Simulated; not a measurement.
# V2Co2O8, r2SCAN: a self-consistent calculation at fixed positions

Program: an electronic-structure code (development build), plane waves with its own PAW datasets. The cell is a known structure type with other elements put in, at an estimated volume. It was generated, and needn't be a real material.

## Input

Lengths are in Å, energies in eV and positions fractional. Keys for the starting density, mixing and convergence are left out.

```yaml
crystal:
  lattice:
    - [4.55533178, 0.0, 0.0]
    - [0.70722778, 5.60619217, 0.0]
    - [-0.20365428, -0.12143033, 4.71967332]
  atoms:
    - { symbol: V, position: [0.02117, 0.17347, 0.25421] }
    - { symbol: V, position: [0.97883, 0.82653, 0.74579] }
    - { symbol: Co, position: [0.4953, 0.6601, 0.2453] }
    - { symbol: Co, position: [0.5047, 0.3399, 0.7547] }
    - { symbol: O, position: [0.249, 0.3519, 0.4239] }
    - { symbol: O, position: [0.751, 0.6481, 0.5761] }
    - { symbol: O, position: [0.2162, 0.8811, 0.4276] }
    - { symbol: O, position: [0.7838, 0.1189, 0.5724] }
    - { symbol: O, position: [0.7362, 0.3801, 0.097] }
    - { symbol: O, position: [0.2638, 0.6199, 0.903] }
    - { symbol: O, position: [0.779, 0.9073, 0.0502] }
    - { symbol: O, position: [0.221, 0.0927, 0.9498] }
kpoints:
  mp_grid: { grid: [4, 3, 4], shift: [0.5, 0.5, 0.5] }
magnetization:
  spin_polarized: false
scf:
  occupations: { method: fermi_dirac }
  lower_state_search: "off"
hamiltonian:
  pseudopotentials: { kind: paw }
  xc: r2scan
basis:
  ecutwfc: 500
```

## Result

- Free energy: -20646.1152 eV per cell, -1720.5096 eV per atom (its zero depends on the PAW datasets)
- Energy extrapolated to zero smearing: -20646.0573 eV per cell
- Valence electrons: 108
- k-points at the start of the run: 24
- Spin: not polarised

Electrons near each atom are the smooth valence density's integral over a sphere (radii in Å: V 1.40, Co 1.39, O 0.95). The spheres may overlap, only waves up to 11 Å⁻¹ are summed, and the values aren't ionic charges.

| Atom | Electrons |
|---|---|
| V 1 | 14.22 |
| V 2 | 14.22 |
| Co 3 | 17.04 |
| Co 4 | 17.04 |
| O 5 | 5.74 |
| O 6 | 5.74 |
| O 7 | 5.73 |
| O 8 | 5.73 |
| O 9 | 5.76 |
| O 10 | 5.76 |
| O 11 | 5.68 |
| O 12 | 5.68 |

Long-wave Fourier components of the smooth valence density, as its integral over the cell times exp(-iG·r), in electrons:

| h k l | d, Å | Re | Im |
|---|---|---|---|
| 0 1 0 | 5.604 | -3.35 | 0.00 |
| 0 0 1 | 4.720 | 0.16 | 0.00 |
| 1 0 0 | 4.516 | -5.41 | 0.00 |
| 1 1 0 | 3.751 | 25.2 | 0.00 |
| 0 1 -1 | 3.657 | -3.70 | 0.00 |
| 0 1 1 | 3.565 | 3.57 | 0.00 |
| 1 0 -1 | 3.329 | 1.14 | 0.00 |
| 1 -1 0 | 3.321 | 26.5 | 0.00 |
| 1 0 1 | 3.200 | -5.22 | 0.00 |
| 1 1 -1 | 3.011 | 38.7 | 0.00 |
| 1 1 1 | 2.867 | -33.3 | 0.00 |
| 0 2 0 | 2.802 | -17.0 | 0.00 |
| 1 -1 -1 | 2.734 | -30.4 | 0.00 |
| 1 -1 1 | 2.699 | 28.9 | 0.00 |

This state isn't known to be the ground state.
